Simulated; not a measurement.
# HoSi2Mn2, PBE +U with spin-orbit coupling: a self-consistent calculation at fixed positions

Program: an electronic-structure code (development build), plane waves with its own PAW datasets. The cell matches entry 1538701 of the Crystallography Open Database, at 0.995 times its volume per atom.

## Input

Lengths are in Å, energies in eV and positions fractional. Keys for the starting density, mixing and convergence are left out.

```yaml
crystal:
  lattice:
    - [0.0, 3.902667, 0.0]
    - [3.902667, 0.0, 0.0]
    - [1.951334, 1.951334, -5.203557]
  atoms:
    - { symbol: Ho, position: [0.0, 0.0, 0.0], spin: 4, spin_axis: [0.33129, 0.33129, -0.88345] }
    - { symbol: Si, position: [0.372, 0.372, 0.256] }
    - { symbol: Si, position: [0.628, 0.628, 0.744] }
    - { symbol: Mn, position: [0.75, 0.25, 0.5], spin: 4.5, spin_axis: [0.33129, 0.33129, -0.88345] }
    - { symbol: Mn, position: [0.25, 0.75, 0.5], spin: 4.5, spin_axis: [0.33129, 0.33129, -0.88345] }
kpoints:
  mp_grid: { grid: [5, 5, 4], shift: [0.5, 0.5, 0.0] }
magnetization:
  noncollinear: true
  spin_orbit: true
scf:
  occupations: { method: fermi_dirac, width: 0.1064 }
hamiltonian:
  pseudopotentials: { kind: paw_fr }
  xc: pbe
  hubbard:
    projectors: all-electron-ortho-atomic
    sites:
      - { species: Ho, l: f, u_eff: 2.86 }
      - { species: Mn, l: d, u_eff: 6.47 }
basis:
  ecutwfc: 420
```

## Result

- Free energy: -20396.6117 eV per cell, -4079.3223 eV per atom (its zero depends on the PAW datasets)
- Energy extrapolated to zero smearing: -20396.5639 eV per cell
- Valence electrons: 59
- k-points at the start of the run: 100 (the crystal's symmetry wasn't imposed)
- Spin: spinor wavefunctions
- Total spin moment of the cell: about (4.5, 4.5, -6.4) μB

Electrons near each atom are the smooth valence density's integral over a sphere (radii in Å: Ho 1.40, Si 1.40, Mn 1.40). The spheres may overlap, only waves up to 11 Å⁻¹ are summed, and the values aren't ionic charges. The spin moments are the program's own, under a smooth weight round each atom that overlaps its neighbours', so an atom can show some of a neighbour's spin and they needn't add up to the total.

| Atom | Electrons | Spin moment (x, y, z), μB |
|---|---|---|
| Ho 1 | 18.88 | 1.82, 1.82, -2.30 |
| Si 2 | 3.91 | -0.01, -0.01, 0.01 |
| Si 3 | 3.91 | -0.01, -0.01, 0.01 |
| Mn 4 | 14.79 | -0.14, -0.14, -3.70 |
| Mn 5 | 14.79 | 2.61, 2.61, -0.18 |

Eigenvalues of the Hubbard occupation matrices (spin and orbital together):

- Ho 1 4f: 0.01 0.01 0.02 0.21 1.00 1.00 1.00 1.00 1.00 1.00 1.00 1.00 1.00 1.00
- Mn 4 3d: 0.09 0.12 0.15 0.15 0.15 0.96 0.96 0.96 0.97 0.97
- Mn 5 3d: 0.09 0.12 0.15 0.15 0.15 0.96 0.96 0.96 0.97 0.97

Long-wave Fourier components of the smooth valence density, as its integral over the cell times exp(-iG·r), in electrons:

| h k l | d, Å | Re | Im |
|---|---|---|---|
| 0 0 1 | 5.204 | -8.64 | 0.00 |
| 0 1 1 | 3.654 | 12.8 | 0.00 |
| 1 0 1 | 3.654 | 12.8 | 0.00 |
| 0 1 0 | 3.654 | 12.8 | 0.00 |
| 1 0 0 | 3.654 | 12.8 | 0.00 |
| 1 -1 0 | 2.760 | -5.28 | 0.00 |
| 1 1 1 | 2.760 | -5.28 | 0.00 |
| 0 0 2 | 2.602 | 29.4 | 0.00 |
| 0 1 2 | 2.593 | 13.1 | 0.00 |
| 1 0 2 | 2.593 | 13.1 | 0.00 |
| 0 1 -1 | 2.593 | 13.1 | 0.00 |
| 1 0 -1 | 2.593 | 13.1 | 0.00 |
| 1 1 2 | 2.438 | 29.2 | 0.00 |
| 1 -1 1 | 2.438 | 29.2 | 0.00 |

This state isn't known to be the ground state. An open f shell has many self-consistent states, and a run often ends in a higher one.
